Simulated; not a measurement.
# Ru3Rb, r2SCAN: a self-consistent calculation at fixed positions

Program: an electronic-structure code (development build), plane waves with its own PAW datasets. The cell is a known structure type with other elements put in, at an estimated volume. It was generated, and needn't be a real material.

## Input

Lengths are in Å, energies in eV and positions fractional. Keys for the starting density, mixing and convergence are left out.

```yaml
crystal:
  lattice:
    - [4.391945, 0.0, 0.0]
    - [0.0, 4.391945, 0.0]
    - [0.0, 0.0, 4.391945]
  atoms:
    - { symbol: Ru, position: [0.0, 0.5, 0.5] }
    - { symbol: Ru, position: [0.5, 0.0, 0.5] }
    - { symbol: Ru, position: [0.5, 0.5, 0.0] }
    - { symbol: Rb, position: [0.0, 0.0, 0.0] }
kpoints:
  mp_grid: { grid: [4, 4, 4], shift: [0.5, 0.5, 0.5] }
magnetization:
  spin_polarized: false
scf:
  occupations: { method: fermi_dirac, width: 0.0184 }
  lower_state_search: "off"
hamiltonian:
  pseudopotentials: { kind: paw }
  xc: r2scan
basis:
  ecutwfc: 500
```

## Result

- Free energy: -20940.7643 eV per cell, -5235.1911 eV per atom (its zero depends on the PAW datasets)
- Energy extrapolated to zero smearing: -20940.7534 eV per cell
- Valence electrons: 57
- k-points at the start of the run: 4
- Spin: not polarised

Electrons near each atom are the smooth valence density's integral over a sphere (radii in Å: Ru 1.40, Rb 1.40). The spheres may overlap, only waves up to 11 Å⁻¹ are summed, and the values aren't ionic charges.

| Atom | Electrons |
|---|---|
| Ru 1 | 14.70 |
| Ru 2 | 14.70 |
| Ru 3 | 14.70 |
| Rb 4 | 7.70 |

Long-wave Fourier components of the smooth valence density, as its integral over the cell times exp(-iG·r), in electrons:

| h k l | d, Å | Re | Im |
|---|---|---|---|
| 0 0 1 | 4.392 | -6.41 | 0.00 |
| 0 1 0 | 4.392 | -6.41 | 0.00 |
| 1 0 0 | 4.392 | -6.41 | 0.00 |
| 0 1 1 | 3.106 | -5.57 | 0.00 |
| 0 1 -1 | 3.106 | -5.57 | 0.00 |
| 1 0 1 | 3.106 | -5.57 | 0.00 |
| 1 0 -1 | 3.106 | -5.57 | 0.00 |
| 1 1 0 | 3.106 | -5.57 | 0.00 |
| 1 -1 0 | 3.106 | -5.57 | 0.00 |
| 1 1 1 | 2.536 | 27.5 | 0.00 |
| 1 1 -1 | 2.536 | 27.5 | 0.00 |
| 1 -1 1 | 2.536 | 27.5 | 0.00 |
| 1 -1 -1 | 2.536 | 27.5 | 0.00 |
| 0 0 2 | 2.196 | 22.5 | 0.00 |

This state isn't known to be the ground state.
